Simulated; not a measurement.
# SbS3Na3, r2SCAN: a self-consistent calculation at fixed positions

Program: an electronic-structure code (development build), plane waves with its own PAW datasets. The cell is a crystal's, with a point defect. It was generated, and needn't be a real material.

## Input

Lengths are in Å, energies in eV and positions fractional. Keys for the starting density, mixing and convergence are left out.

```yaml
crystal:
  lattice:
    - [-3.647854, 3.650035, 3.529117]
    - [3.616379, -3.716728, 3.564335]
    - [3.586081, 3.654955, -3.59581]
  atoms:
    - { symbol: Sb, position: [0.996997, 0.977073, 0.982795] }
    - { symbol: S, position: [0.340842, 0.372713, 0.370753] }
    - { symbol: S, position: [0.618764, 0.011703, 0.995102] }
    - { symbol: S, position: [0.999742, 0.007726, 0.627828] }
    - { symbol: Na, position: [0.985021, 0.479746, 0.486503] }
    - { symbol: Na, position: [0.495131, 0.002259, 0.498021] }
    - { symbol: Na, position: [0.517591, 0.513027, 0.023667] }
kpoints:
  mp_grid: { grid: [4, 4, 4], shift: [0.5, 0.0, 0.5] }
magnetization:
  spin_polarized: false
scf:
  occupations: { method: gaussian, width: 0.0201 }
  lower_state_search: "off"
hamiltonian:
  pseudopotentials: { kind: paw }
  xc: r2scan
basis:
  ecutwfc: 500
```

## Result

- Free energy: -13688.7356 eV per cell, -1955.5337 eV per atom (its zero depends on the PAW datasets)
- Energy extrapolated to zero smearing: -13688.7356 eV per cell
- Valence electrons: 60
- k-points at the start of the run: 32
- Spin: not polarised

Electrons near each atom are the smooth valence density's integral over a sphere (radii in Å: Sb 1.40, S 1.32, Na 1.40). The spheres may overlap, only waves up to 11 Å⁻¹ are summed, and the values aren't ionic charges.

| Atom | Electrons |
|---|---|
| Sb 1 | 13.25 |
| S 2 | 5.38 |
| S 3 | 5.30 |
| S 4 | 5.39 |
| Na 5 | 8.20 |
| Na 6 | 8.16 |
| Na 7 | 8.16 |

Long-wave Fourier components of the smooth valence density, as the integral over the cell of the density times exp(-iG·r), in electrons:

| h k l | d, Å | Re | Im |
|---|---|---|---|
| 1 -1 0 | 5.172 | 9.83 | 2.29 |
| 0 1 -1 | 5.136 | 10.3 | -3.29 |
| 0 0 1 | 5.084 | 2.32 | -0.50 |
| 1 0 -1 | 5.076 | 2.16 | -0.49 |
| 1 0 0 | 5.041 | 2.92 | 0.84 |
| 0 1 0 | 5.030 | 10.2 | -2.61 |
| 1 -1 1 | 3.652 | 24.1 | 0.76 |
| 1 -1 -1 | 3.601 | 23.1 | -0.55 |
| 1 1 -1 | 3.546 | 24.4 | -1.26 |
| 1 -2 1 | 2.991 | 0.24 | 3.76 |
| 0 1 -2 | 2.966 | 2.99 | 2.45 |
| 2 -1 0 | 2.963 | 4.13 | -4.98 |
| 1 -2 0 | 2.956 | -0.16 | -1.04 |
| 2 -1 -1 | 2.956 | 2.89 | -6.35 |

This state isn't known to be the ground state.
